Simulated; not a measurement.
# Ce2Os4Ti2S8, a composed functional: a self-consistent calculation at fixed positions

Program: an electronic-structure code (development build), plane waves with its own PAW datasets. The cell is a stack of two films. It was generated, and needn't be a real material.

## Input

Lengths are in Å, energies in eV and positions fractional. Keys for the starting density, mixing and convergence are left out.

```yaml
crystal:
  lattice:
    - [5.512792, 0.06068, -0.201915]
    - [0.078796, 7.149313, 0.028431]
    - [-0.322457, 0.034966, 8.945092]
  atoms:
    - { symbol: Ce, position: [0.803413, 0.815691, 0.083712] }
    - { symbol: Ce, position: [0.320425, 0.074752, 0.080894] }
    - { symbol: Os, position: [0.053637, 0.439279, 0.085336] }
    - { symbol: Os, position: [0.561759, 0.434459, 0.077425] }
    - { symbol: Os, position: [0.316254, 0.688558, 0.229572] }
    - { symbol: Os, position: [0.811647, 0.187377, 0.231886] }
    - { symbol: Ti, position: [0.963065, 0.196973, 0.68404] }
    - { symbol: Ti, position: [0.448075, 0.515225, 0.674789] }
    - { symbol: S, position: [0.787047, 0.467719, 0.824333] }
    - { symbol: S, position: [0.119383, 0.467181, 0.545376] }
    - { symbol: S, position: [0.625031, 0.246572, 0.538578] }
    - { symbol: S, position: [0.276315, 0.26326, 0.820728] }
    - { symbol: S, position: [0.810783, 0.00233, 0.842244] }
    - { symbol: S, position: [0.104505, 0.998978, 0.52538] }
    - { symbol: S, position: [0.602258, 0.720537, 0.529949] }
    - { symbol: S, position: [0.298447, 0.729695, 0.82843] }
kpoints:
  mp_grid: { grid: [3, 3, 2], shift: [0.5, 0.5, 0.5] }
magnetization:
  spin_polarized: false
scf:
  occupations: { method: fermi_dirac }
  lower_state_search: standard
hamiltonian:
  pseudopotentials: { kind: paw }
  xc: { exchange: r2scan, correlation: pbesol }
basis:
  ecutwfc: 500
```

## Result

- Free energy: -71125.1785 eV per cell, -4445.3237 eV per atom (its zero depends on the PAW datasets)
- Energy extrapolated to zero smearing: -71124.9225 eV per cell
- Valence electrons: 160
- k-points at the start of the run: 9
- Spin: not polarised

Electrons near each atom are the smooth valence density's integral over a sphere (radii in Å: Ce 1.40, Os 1.40, Ti 1.40, S 1.32). The spheres may overlap, only waves up to 11 Å⁻¹ are summed, and the values aren't ionic charges.

| Atom | Electrons |
|---|---|
| Ce 1 | 9.41 |
| Ce 2 | 9.38 |
| Os 3 | 14.69 |
| Os 4 | 14.71 |
| Os 5 | 14.55 |
| Os 6 | 14.60 |
| Ti 7 | 11.79 |
| Ti 8 | 11.75 |
| S 9 | 5.45 |
| S 10 | 5.42 |
| S 11 | 5.34 |
| S 12 | 5.61 |
| S 13 | 5.47 |
| S 14 | 5.21 |
| S 15 | 5.21 |
| S 16 | 5.23 |

Long-wave Fourier components of the smooth valence density, as its integral over the cell times exp(-iG·r), in electrons:

| h k l | d, Å | Re | Im |
|---|---|---|---|
| 0 0 1 | 8.927 | 27.2 | -10.3 |
| 0 1 0 | 7.148 | -22.5 | -17.8 |
| 0 1 1 | 5.604 | -1.48 | -2.37 |
| 0 1 -1 | 5.555 | -14.1 | -0.31 |
| 1 0 0 | 5.501 | 0.05 | 0.15 |
| 1 0 -1 | 4.843 | -1.87 | 0.46 |
| 1 0 1 | 4.538 | 1.50 | 2.44 |
| 0 0 2 | 4.463 | -8.96 | -47.3 |
| 1 1 0 | 4.407 | 29.2 | -6.63 |
| 1 -1 0 | 4.313 | 0.12 | 24.8 |
| 1 1 -1 | 4.037 | -16.0 | 7.99 |
| 1 -1 -1 | 3.982 | -2.01 | -29.6 |
| 1 1 1 | 3.872 | -6.08 | -0.78 |
| 0 1 2 | 3.801 | -12.2 | 18.2 |

This state isn't known to be the ground state.
